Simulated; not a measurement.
# YGe2Al2, PBE: a self-consistent calculation at fixed positions

Program: an electronic-structure code (development build), plane waves with its own PAW datasets. The cell is a known structure type with other elements put in, then strained and with its atoms displaced. It was generated, and needn't be a real material.

## Input

Lengths are in Å, energies in eV and positions fractional. Keys for the starting density, mixing and convergence are left out.

```yaml
crystal:
  lattice:
    - [2.069502, 3.534444, 0.017079]
    - [-2.041172, 3.518087, 0.067924]
    - [-0.088321, 0.085249, 7.303724]
  atoms:
    - { symbol: "Y", position: [0.002693, 0.014305, 0.016979] }
    - { symbol: Ge, position: [0.315425, 0.340093, 0.274898] }
    - { symbol: Ge, position: [0.691981, 0.662363, 0.735046] }
    - { symbol: Al, position: [0.355763, 0.332437, 0.6478] }
    - { symbol: Al, position: [0.638614, 0.672018, 0.366443] }
kpoints:
  mp_grid: { grid: [5, 5, 3], shift: [0.0, 0.5, 0.5] }
magnetization:
  spin_polarized: false
scf:
  occupations: { method: fermi_dirac }
  lower_state_search: "off"
hamiltonian:
  pseudopotentials: { kind: paw }
  xc: pbe
basis:
  ecutwfc: 420
```

## Result

- Free energy: -13515.3632 eV per cell, -2703.0726 eV per atom (its zero depends on the PAW datasets)
- Energy extrapolated to zero smearing: -13515.3318 eV per cell
- Valence electrons: 45
- k-points at the start of the run: 38
- Spin: not polarised

Electrons near each atom are the smooth valence density's integral over a sphere (radii in Å: Y 1.40, Ge 1.40, Al 1.40). The spheres may overlap, only waves up to 11 Å⁻¹ are summed, and the values aren't ionic charges.

| Atom | Electrons |
|---|---|
| Y 1 | 8.83 |
| Ge 2 | 13.25 |
| Ge 3 | 13.22 |
| Al 4 | 2.19 |
| Al 5 | 2.19 |

Long-wave Fourier components of the smooth valence density, as its integral over the cell times exp(-iG·r), in electrons:

| h k l | d, Å | Re | Im |
|---|---|---|---|
| 0 0 1 | 7.301 | 3.23 | -0.77 |
| 0 0 2 | 3.650 | -15.0 | -0.04 |
| 1 0 0 | 3.564 | -2.96 | 0.06 |
| 0 1 0 | 3.538 | -5.95 | -0.46 |
| 1 1 0 | 3.525 | -6.91 | -0.28 |
| 0 1 1 | 3.226 | -8.92 | -0.58 |
| 1 0 -1 | 3.214 | 24.9 | 0.65 |
| 1 1 1 | 3.205 | 22.5 | -2.28 |
| 1 0 1 | 3.191 | -10.8 | 0.23 |
| 1 1 -1 | 3.145 | -8.03 | 0.05 |
| 0 1 -1 | 3.143 | 23.1 | 0.51 |
| 0 1 2 | 2.583 | 16.6 | -2.16 |
| 1 1 2 | 2.567 | 10.8 | -1.95 |
| 1 0 -2 | 2.562 | 6.89 | 0.97 |

This state isn't known to be the ground state.
